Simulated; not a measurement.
# Cl2B6Ca4, PBEsol: a self-consistent calculation at fixed positions

Program: an electronic-structure code (development build), plane waves with its own PAW datasets. The cell is a known structure type with other elements put in, at an estimated volume, with no exact symmetry. It was generated, and needn't be a real material.

## Input

Lengths are in Å, energies in eV and positions fractional. Keys for the starting density, mixing and convergence are left out.

```yaml
crystal:
  lattice:
    - [3.76861299, -0.02110816, 0.00572285]
    - [-1.90258618, 3.26681746, -0.01016225]
    - [0.02263594, -0.03334665, 14.85536344]
  atoms:
    - { symbol: Cl, position: [0.006416, 0.027475, 0.503146] }
    - { symbol: Cl, position: [0.019366, 0.011868, 0.996994] }
    - { symbol: B, position: [0.64971, 0.816075, 0.251478] }
    - { symbol: B, position: [0.826874, 0.678307, 0.75015] }
    - { symbol: B, position: [0.167105, 0.849885, 0.249781] }
    - { symbol: B, position: [0.300908, 0.163478, 0.752828] }
    - { symbol: B, position: [0.170256, 0.340691, 0.246687] }
    - { symbol: B, position: [0.854383, 0.14896, 0.751384] }
    - { symbol: Ca, position: [0.654057, 0.341723, 0.371687] }
    - { symbol: Ca, position: [0.301622, 0.635718, 0.873324] }
    - { symbol: Ca, position: [0.68652, 0.342837, 0.132075] }
    - { symbol: Ca, position: [0.339315, 0.680343, 0.629511] }
kpoints:
  mp_grid: { grid: [6, 6, 2], shift: [0.0, 0.5, 0.0] }
magnetization:
  spin_polarized: false
scf:
  occupations: { method: fermi_dirac }
  lower_state_search: "off"
hamiltonian:
  pseudopotentials: { kind: paw }
  xc: pbesol
basis:
  ecutwfc: 420
```

## Result

- Free energy: -10218.7207 eV per cell, -851.5601 eV per atom (its zero depends on the PAW datasets)
- Energy extrapolated to zero smearing: -10218.6730 eV per cell
- Valence electrons: 72
- k-points at the start of the run: 36
- Spin: not polarised

Electrons near each atom are the smooth valence density's integral over a sphere (radii in Å: Cl 1.28, B 1.15, Ca 1.40). The spheres may overlap, only waves up to 11 Å⁻¹ are summed, and the values aren't ionic charges.

| Atom | Electrons |
|---|---|
| Cl 1 | 6.26 |
| Cl 2 | 6.26 |
| B 3 | 3.00 |
| B 4 | 3.02 |
| B 5 | 2.98 |
| B 6 | 3.07 |
| B 7 | 3.01 |
| B 8 | 3.09 |
| Ca 9 | 8.69 |
| Ca 10 | 8.71 |
| Ca 11 | 8.74 |
| Ca 12 | 8.70 |

Long-wave Fourier components of the smooth valence density, as its integral over the cell times exp(-iG·r), in electrons:

| h k l | d, Å | Re | Im |
|---|---|---|---|
| 0 0 1 | 14.855 | 0.08 | 0.09 |
| 0 0 2 | 7.428 | -5.67 | 0.10 |
| 0 0 3 | 4.952 | -0.35 | 1.12 |
| 0 0 4 | 3.714 | -6.61 | 0.99 |
| 1 -1 0 | 3.278 | -1.69 | 0.39 |
| 0 1 0 | 3.256 | -3.66 | -0.90 |
| 1 0 0 | 3.246 | -1.34 | -1.28 |
| 1 -1 1 | 3.204 | -13.4 | 0.32 |
| 1 -1 -1 | 3.197 | 12.4 | -0.43 |
| 0 1 -1 | 3.184 | 11.0 | -0.81 |
| 0 1 1 | 3.178 | -12.9 | 0.44 |
| 1 0 1 | 3.171 | 14.4 | 0.67 |
| 1 0 -1 | 3.171 | -11.2 | -1.80 |
| 1 -1 2 | 3.004 | 5.93 | 1.41 |

This state isn't known to be the ground state.
